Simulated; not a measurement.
# AlAsEu4, PBE: a self-consistent calculation at fixed positions

Program: an electronic-structure code (development build), plane waves with its own PAW datasets. The cell is a known structure type with other elements put in, then strained and with its atoms displaced. It was generated, and needn't be a real material.

## Input

Lengths are in Å, energies in eV and positions fractional. Keys for the starting density, mixing and convergence are left out.

```yaml
crystal:
  lattice:
    - [-3.583331, 3.368044, 4.715706]
    - [3.383921, -3.391529, 4.585881]
    - [3.568594, 3.376792, -4.733036]
  atoms:
    - { symbol: Al, position: [0.961586, 0.99991, 0.996248] }
    - { symbol: As, position: [0.281567, 0.770982, 0.537985] }
    - { symbol: Eu, position: [0.396055, 0.351319, 0.5135] }
    - { symbol: Eu, position: [0.652077, 0.149901, 0.037687] }
    - { symbol: Eu, position: [0.849034, 0.907163, 0.519014] }
    - { symbol: Eu, position: [0.105247, 0.612078, 0.956619] }
kpoints:
  mp_grid: { grid: [4, 4, 4], shift: [0.5, 0.0, 0.5] }
magnetization:
  spin_polarized: false
scf:
  occupations: { method: fermi_dirac, width: 0.015 }
  lower_state_search: "off"
hamiltonian:
  pseudopotentials: { kind: paw }
  xc: pbe
basis:
  ecutwfc: 420
```

## Result

- Free energy: -40430.0858 eV per cell, -6738.3476 eV per atom (its zero depends on the PAW datasets)
- Energy extrapolated to zero smearing: -40430.0453 eV per cell
- Valence electrons: 86
- k-points at the start of the run: 32
- Spin: not polarised

Electrons near each atom are the smooth valence density's integral over a sphere (radii in Å: Al 1.40, As 1.40, Eu 1.40). The spheres may overlap, only waves up to 11 Å⁻¹ are summed, and the values aren't ionic charges.

| Atom | Electrons |
|---|---|
| Al 1 | 2.40 |
| As 2 | 14.09 |
| Eu 3 | 14.72 |
| Eu 4 | 14.88 |
| Eu 5 | 14.73 |
| Eu 6 | 14.72 |

Long-wave Fourier components of the smooth valence density, as its integral over the cell times exp(-iG·r), in electrons:

| h k l | d, Å | Re | Im |
|---|---|---|---|
| 1 0 -1 | 5.682 | 2.97 | 8.96 |
| 0 1 -1 | 5.473 | 3.02 | -7.90 |
| 0 1 0 | 5.455 | 4.78 | 7.36 |
| 1 0 0 | 5.446 | -0.59 | -6.84 |
| 1 -1 0 | 4.850 | -12.4 | 1.98 |
| 0 0 1 | 4.829 | -11.3 | 6.24 |
| 1 1 -1 | 4.648 | -6.64 | 1.56 |
| 1 -1 -1 | 3.474 | -29.4 | -0.71 |
| 1 1 -2 | 3.406 | 9.63 | 43.2 |
| 2 0 -1 | 3.400 | 13.0 | -42.5 |
| 1 -1 1 | 3.372 | -29.2 | -2.52 |
| 0 2 -1 | 3.313 | 10.6 | -40.7 |
| 1 1 0 | 3.294 | 12.4 | 37.4 |
| 2 -1 -1 | 2.967 | 8.31 | -13.9 |

This state isn't known to be the ground state.
